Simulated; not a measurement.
# H6O4Li2, r2SCAN: a self-consistent calculation at fixed positions

Program: an electronic-structure code (development build), plane waves with its own PAW datasets. The cell is strained, with displaced atoms. It was generated, and needn't be a real material.

## Input

Lengths are in Å, energies in eV and positions fractional. Keys for the starting density, mixing and convergence are left out.

```yaml
crystal:
  lattice:
    - [3.755989, 4.12032, 0.061115]
    - [3.711945, -4.081021, 0.048366]
    - [1.076982, 0.001284, -3.007767]
  atoms:
    - { symbol: H, position: [0.240624, 0.998835, 0.999168] }
    - { symbol: H, position: [0.998467, 0.77439, 0.969937] }
    - { symbol: H, position: [0.776314, 0.003295, 0.994777] }
    - { symbol: H, position: [0.976233, 0.229597, 0.025315] }
    - { symbol: O, position: [0.208145, 0.792132, 0.009682] }
    - { symbol: O, position: [0.792199, 0.223911, 0.973378] }
    - { symbol: Li, position: [0.34258, 0.671071, 0.497627] }
    - { symbol: Li, position: [0.663705, 0.368627, 0.519526] }
    - { symbol: H, position: [0.241343, 0.246145, 0.3829] }
    - { symbol: H, position: [0.765193, 0.765638, 0.615514] }
    - { symbol: O, position: [0.314799, 0.295907, 0.598971] }
    - { symbol: O, position: [0.704654, 0.707993, 0.391527] }
kpoints:
  mp_grid: { grid: [4, 4, 6], shift: [0.5, 0.5, 0.0] }
magnetization:
  spin_polarized: false
scf:
  occupations: { method: fermi_dirac, width: 0.0456 }
  lower_state_search: "off"
hamiltonian:
  pseudopotentials: { kind: paw }
  xc: r2scan
basis:
  ecutwfc: 500
```

## Result

- Free energy: -2783.2173 eV per cell, -231.9348 eV per atom (its zero depends on the PAW datasets)
- Energy extrapolated to zero smearing: -2783.2173 eV per cell
- Valence electrons: 36
- k-points at the start of the run: 48
- Spin: not polarised

Electrons near each atom are the smooth valence density's integral over a sphere (radii in Å: H 0.66, O 0.95, Li 1.40). The spheres may overlap, only waves up to 11 Å⁻¹ are summed, and the values aren't ionic charges.

| Atom | Electrons |
|---|---|
| H 1 | 0.73 |
| H 2 | 0.64 |
| H 3 | 0.64 |
| H 4 | 0.82 |
| O 5 | 5.78 |
| O 6 | 5.81 |
| Li 7 | 3.73 |
| Li 8 | 4.17 |
| H 9 | 1.11 |
| H 10 | 1.10 |
| O 11 | 5.86 |
| O 12 | 5.87 |

Long-wave Fourier components of the smooth valence density, as its integral over the cell times exp(-iG·r), in electrons:

| h k l | d, Å | Re | Im |
|---|---|---|---|
| 1 0 0 | 5.383 | -1.78 | 0.34 |
| 0 1 0 | 5.325 | -1.74 | 0.20 |
| 1 -1 0 | 4.101 | 1.12 | -1.13 |
| 1 1 0 | 3.534 | 5.00 | -0.39 |
| 0 0 1 | 3.023 | -1.08 | 0.49 |
| 1 0 1 | 2.963 | 11.2 | -0.20 |
| 0 1 1 | 2.959 | 12.9 | -0.23 |
| 1 1 1 | 2.784 | 8.58 | 0.56 |
| 2 0 0 | 2.692 | -16.2 | 1.13 |
| 0 2 0 | 2.662 | -16.6 | 1.29 |
| 2 -1 0 | 2.559 | -6.04 | 0.46 |
| 1 -2 0 | 2.540 | -4.20 | 0.23 |
| 1 -1 -1 | 2.437 | -12.3 | 0.72 |
| 1 -1 1 | 2.430 | -11.8 | -0.52 |

This state isn't known to be the ground state.
